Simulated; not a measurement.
# ReZnSr2O6, PBE +U: a self-consistent calculation at fixed positions

Program: an electronic-structure code (development build), plane waves with its own PAW datasets. The cell is a known structure type with other elements put in, at an estimated volume. It was generated, and needn't be a real material.

## Input

Lengths are in Å, energies in eV and positions fractional. Keys for the starting density, mixing and convergence are left out.

```yaml
crystal:
  lattice:
    - [0.0, 4.02241472, 4.02241472]
    - [4.02241472, 0.0, 4.02241472]
    - [4.02241472, 4.02241472, 0.0]
  atoms:
    - { symbol: Re, position: [0.0, 0.0, 0.0], spin: 1.0 }
    - { symbol: Zn, position: [0.5, 0.5, 0.5] }
    - { symbol: Sr, position: [0.25, 0.25, 0.25] }
    - { symbol: Sr, position: [0.75, 0.75, 0.75] }
    - { symbol: O, position: [0.7635233, 0.2364767, 0.2364767] }
    - { symbol: O, position: [0.2364767, 0.7635233, 0.7635233] }
    - { symbol: O, position: [0.2364767, 0.7635233, 0.2364767] }
    - { symbol: O, position: [0.7635233, 0.2364767, 0.7635233] }
    - { symbol: O, position: [0.2364767, 0.2364767, 0.7635233] }
    - { symbol: O, position: [0.7635233, 0.7635233, 0.2364767] }
kpoints:
  mp_grid: { grid: [4, 4, 4], shift: [0.0, 0.0, 0.0] }
magnetization:
  spin_polarized: true
scf:
  occupations: { method: fermi_dirac, width: 0.022 }
hamiltonian:
  pseudopotentials: { kind: paw }
  xc: pbe
  hubbard:
    projectors: all-electron-ortho-atomic
    sites: [{ species: Re, l: d, u_eff: 2.51 }]
basis:
  ecutwfc: 420
```

## Result

- Free energy: -24683.7602 eV per cell, -2468.3760 eV per atom (its zero depends on the PAW datasets)
- Energy extrapolated to zero smearing: -24683.7602 eV per cell
- Valence electrons: 83
- k-points at the start of the run: 36 (the crystal's symmetry wasn't imposed)
- Spin: collinear
- Total spin moment of the cell: about 1.0 μB

Electrons near each atom are the smooth valence density's integral over a sphere (radii in Å: Re 1.40, Zn 1.40, Sr 1.40, O 0.95). The spheres may overlap, only waves up to 11 Å⁻¹ are summed, and the values aren't ionic charges. The spin moments are the program's own, from other spheres that don't overlap.

| Atom | Electrons | Spin moment, μB |
|---|---|---|
| Re 1 | 14.84 | 0.45 |
| Zn 2 | 11.43 | 0.00 |
| Sr 3 | 7.97 | 0.01 |
| Sr 4 | 7.97 | 0.01 |
| O 5 | 5.74 | 0.02 |
| O 6 | 5.74 | 0.02 |
| O 7 | 5.74 | 0.02 |
| O 8 | 5.74 | 0.02 |
| O 9 | 5.74 | 0.02 |
| O 10 | 5.74 | 0.02 |

Eigenvalues of the Hubbard occupation matrices (spin up; spin down):

- Re 1 5d: 0.43 0.43 0.48 0.48 0.92; 0.36 0.40 0.40 0.42 0.42

Long-wave Fourier components of the smooth valence density, as its integral over the cell times exp(-iG·r), in electrons:

| h k l | d, Å | Re | Im |
|---|---|---|---|
| 0 0 1 | 4.645 | 3.83 | 0.00 |
| 0 1 0 | 4.645 | 3.83 | 0.00 |
| 1 0 0 | 4.645 | 3.83 | 0.00 |
| 1 1 1 | 4.645 | 3.81 | 0.00 |
| 0 1 1 | 4.022 | 18.0 | 0.00 |
| 1 0 1 | 4.022 | 18.0 | 0.00 |
| 1 1 0 | 4.022 | 18.0 | 0.00 |
| 0 1 -1 | 2.844 | 15.9 | 0.00 |
| 1 0 -1 | 2.844 | 15.9 | 0.00 |
| 1 1 2 | 2.844 | 15.8 | 0.00 |
| 1 -1 0 | 2.844 | 15.9 | 0.00 |
| 1 2 1 | 2.844 | 15.8 | 0.00 |
| 2 1 1 | 2.844 | 15.8 | 0.00 |
| 0 1 2 | 2.426 | -1.87 | 0.00 |

This state isn't known to be the ground state.
